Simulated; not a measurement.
# S6P2Ag2, revPBE: a self-consistent calculation at fixed positions

Program: an electronic-structure code (development build), plane waves with its own PAW datasets. The cell matches entry 2105351 of the Crystallography Open Database, at 1.032 times its volume per atom.

## Input

Lengths are in Å, energies in eV and positions fractional. Keys for the starting density, mixing and convergence are left out.

```yaml
crystal:
  lattice:
    - [5.663444, 3.535484, 0.0]
    - [5.663444, -3.535484, 0.0]
    - [1.586138, -3.535484, -5.44314]
  atoms:
    - { symbol: S, position: [0.1818, 0.1349, 0.0469] }
    - { symbol: S, position: [0.8182, 0.8651, 0.9531] }
    - { symbol: P, position: [0.3455, 0.937, 0.4085] }
    - { symbol: P, position: [0.6545, 0.063, 0.5915] }
    - { symbol: S, position: [0.279, 0.221, 0.5] }
    - { symbol: S, position: [0.721, 0.779, 0.5] }
    - { symbol: S, position: [0.2905, 0.6485, 0.642] }
    - { symbol: S, position: [0.7095, 0.3515, 0.358] }
    - { symbol: Ag, position: [0.2715, 0.7285, 0.0] }
    - { symbol: Ag, position: [0.7285, 0.2715, 0.0] }
kpoints:
  mp_grid: { grid: [3, 4, 4], shift: [0.0, 0.0, 0.0] }
magnetization:
  spin_polarized: false
scf:
  occupations: { method: fermi_dirac, width: 0.1409 }
  lower_state_search: "off"
hamiltonian:
  pseudopotentials: { kind: paw }
  xc: revpbe
basis:
  ecutwfc: 420
```

## Result

- Free energy: -22137.3586 eV per cell, -2213.7359 eV per atom (its zero depends on the PAW datasets)
- Energy extrapolated to zero smearing: -22137.3550 eV per cell
- Valence electrons: 84
- k-points at the start of the run: 26
- Spin: not polarised

Electrons near each atom are the smooth valence density's integral over a sphere (radii in Å: S 1.32, P 1.39, Ag 1.40). The spheres may overlap, only waves up to 11 Å⁻¹ are summed, and the values aren't ionic charges.

| Atom | Electrons |
|---|---|
| S 1 | 5.45 |
| S 2 | 5.45 |
| P 3 | 5.46 |
| P 4 | 5.46 |
| S 5 | 5.46 |
| S 6 | 5.46 |
| S 7 | 5.44 |
| S 8 | 5.44 |
| Ag 9 | 17.91 |
| Ag 10 | 17.91 |

Long-wave Fourier components of the smooth valence density, as the integral over the cell of the density times exp(-iG·r), in electrons:

| h k l | d, Å | Re | Im |
|---|---|---|---|
| 0 1 1 | 5.575 | -8.68 | 0.00 |
| 1 0 0 | 5.575 | -8.68 | 0.00 |
| 0 0 1 | 5.443 | 21.2 | 0.00 |
| 1 1 0 | 5.437 | 27.4 | 0.00 |
| 1 0 -1 | 4.902 | 3.87 | 0.00 |
| 0 1 0 | 4.902 | 3.87 | 0.00 |
| 1 1 1 | 4.533 | 24.5 | 0.00 |
| 1 -1 -1 | 3.535 | -15.5 | 0.00 |
| 1 1 -1 | 3.400 | 33.7 | 0.00 |
| 0 1 2 | 3.329 | 3.85 | 0.00 |
| 1 0 1 | 3.329 | 3.85 | 0.00 |
| 1 2 1 | 3.327 | -10.6 | 0.00 |
| 2 1 0 | 3.327 | -10.6 | 0.00 |
| 1 -1 0 | 2.965 | -20.6 | 0.00 |

This state isn't known to be the ground state.
